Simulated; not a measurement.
# Cu4O6Ag4, r2SCAN: a self-consistent calculation at fixed positions

Program: an electronic-structure code (development build), plane waves with its own PAW datasets. The cell matches entry 1509785 of the Crystallography Open Database, at 1.023 times its volume per atom.

## Input

Lengths are in Å, energies in eV and positions fractional. Keys for the starting density, mixing and convergence are left out.

```yaml
crystal:
  lattice:
    - [-2.96523353, 2.96523353, 5.38404229]
    - [2.96523353, -2.96523353, 5.38404229]
    - [2.96523353, 2.96523353, -5.38404229]
  atoms:
    - { symbol: Cu, position: [0.5, 0.5, 0.0] }
    - { symbol: Cu, position: [0.5, 0.0, 0.0] }
    - { symbol: Cu, position: [0.0, 0.5, 0.5] }
    - { symbol: Cu, position: [0.5, 0.5, 0.5] }
    - { symbol: O, position: [0.394, 0.144, 0.25] }
    - { symbol: O, position: [0.144, 0.394, 0.75] }
    - { symbol: O, position: [0.606, 0.856, 0.75] }
    - { symbol: O, position: [0.856, 0.606, 0.25] }
    - { symbol: Ag, position: [0.0, 0.0, 0.0] }
    - { symbol: Ag, position: [0.0, 0.5, 0.0] }
    - { symbol: Ag, position: [0.5, 0.0, 0.5] }
    - { symbol: Ag, position: [0.0, 0.0, 0.5] }
    - { symbol: O, position: [0.625, 0.375, 0.25] }
    - { symbol: O, position: [0.375, 0.625, 0.75] }
kpoints:
  mp_grid: { grid: [4, 4, 4], shift: [0.5, 0.5, 0.5] }
magnetization:
  spin_polarized: false
scf:
  occupations: { method: fermi_dirac }
  lower_state_search: "off"
hamiltonian:
  pseudopotentials: { kind: paw }
  xc: r2scan
basis:
  ecutwfc: 500
```

## Result

- Free energy: -60342.9944 eV per cell, -4310.2139 eV per atom (its zero depends on the PAW datasets)
- Energy extrapolated to zero smearing: -60342.8854 eV per cell
- Valence electrons: 188
- k-points at the start of the run: 11
- Spin: not polarised

Electrons near each atom are the smooth valence density's integral over a sphere (radii in Å: Cu 1.40, O 0.95, Ag 1.40). The spheres may overlap, only waves up to 11 Å⁻¹ are summed, and the values aren't ionic charges.

| Atom | Electrons |
|---|---|
| Cu 1 | 19.15 |
| Cu 2 | 19.15 |
| Cu 3 | 19.15 |
| Cu 4 | 19.15 |
| O 5 | 5.69 |
| O 6 | 5.69 |
| O 7 | 5.69 |
| O 8 | 5.69 |
| Ag 9 | 18.03 |
| Ag 10 | 18.03 |
| Ag 11 | 18.03 |
| Ag 12 | 18.03 |
| O 13 | 5.62 |
| O 14 | 5.62 |

Long-wave Fourier components of the smooth valence density, as its integral over the cell times exp(-iG·r), in electrons:

| h k l | d, Å | Re | Im |
|---|---|---|---|
| 1 0 -1 | 5.195 | -11.1 | 0.00 |
| 0 1 0 | 5.195 | -11.1 | 0.00 |
| 0 1 -1 | 5.195 | 11.1 | 0.00 |
| 1 0 0 | 5.195 | -11.1 | 0.00 |
| 0 2 -1 | 3.308 | 8.82 | 0.00 |
| 1 1 -2 | 3.308 | 8.82 | 0.00 |
| 2 0 -1 | 3.308 | -8.82 | 0.00 |
| 1 1 0 | 3.308 | -8.82 | 0.00 |
| 1 2 -2 | 3.071 | -1.71 | 0.00 |
| 1 2 -1 | 3.071 | -1.71 | 0.00 |
| 2 1 -2 | 3.071 | -1.71 | 0.00 |
| 2 1 -1 | 3.071 | 1.71 | 0.00 |
| 1 -1 -1 | 2.965 | 26.4 | 0.00 |
| 1 -1 1 | 2.965 | -26.4 | 0.00 |

This state isn't known to be the ground state.
